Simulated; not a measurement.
# Al, PBE: a self-consistent calculation at fixed positions

Program: an electronic-structure code (development build), plane waves with its own PAW datasets. The system is an isolated atom, molecule or cluster in a periodic box.

## Input

Lengths are in Å, energies in eV and positions fractional. Keys for the starting density, mixing and convergence are left out.

```yaml
crystal:
  lattice:
    - [11.478563, 0.0, 0.0]
    - [0.0, 8.355282, 0.0]
    - [0.0, 0.0, 8.64564]
  atoms:
    - { symbol: Al, position: [0.213193, 0.804441, 0.069538] }
kpoints:
  mp_grid: { grid: [1, 1, 1], shift: [0.0, 0.0, 0.0] }
magnetization:
  spin_polarized: false
scf:
  occupations: { method: fermi_dirac }
  lower_state_search: "off"
hamiltonian:
  pseudopotentials: { kind: paw }
  xc: pbe
basis:
  ecutwfc: 420
```

## Result

- Free energy: -534.0153 eV per cell, -534.0153 eV per atom (its zero depends on the PAW datasets)
- Energy extrapolated to zero smearing: -533.8809 eV per cell
- Valence electrons: 3
- k-points at the start of the run: 1
- Spin: not polarised

Electrons near each atom are the smooth valence density's integral over a sphere (radii in Å: Al 1.40). The spheres may overlap, only waves up to 11 Å⁻¹ are summed, and the values aren't ionic charges.

| Atom | Electrons |
|---|---|
| Al 1 | 1.54 |

Long-wave Fourier components of the smooth valence density, as its integral over the cell times exp(-iG·r), in electrons:

| h k l | d, Å | Re | Im |
|---|---|---|---|
| 1 0 0 | 11.479 | 0.60 | -2.54 |
| 0 0 1 | 8.646 | 2.16 | -1.01 |
| 0 1 0 | 8.355 | 0.79 | 2.22 |
| 1 0 1 | 6.906 | -0.42 | -2.04 |
| 1 0 -1 | 6.906 | 1.29 | -1.63 |
| 1 1 0 | 6.755 | 2.05 | -0.23 |
| 1 -1 0 | 6.755 | -1.73 | -1.12 |
| 0 1 1 | 6.008 | 1.32 | 1.34 |
| 0 1 -1 | 6.008 | -0.18 | 1.88 |
| 2 0 0 | 5.739 | -1.56 | -0.78 |
| 1 1 1 | 5.323 | 1.41 | -0.86 |
| 1 1 -1 | 5.323 | 1.57 | 0.53 |
| 1 -1 1 | 5.323 | -1.64 | -0.23 |
| 1 -1 -1 | 5.323 | -0.88 | -1.40 |

This state isn't known to be the ground state.
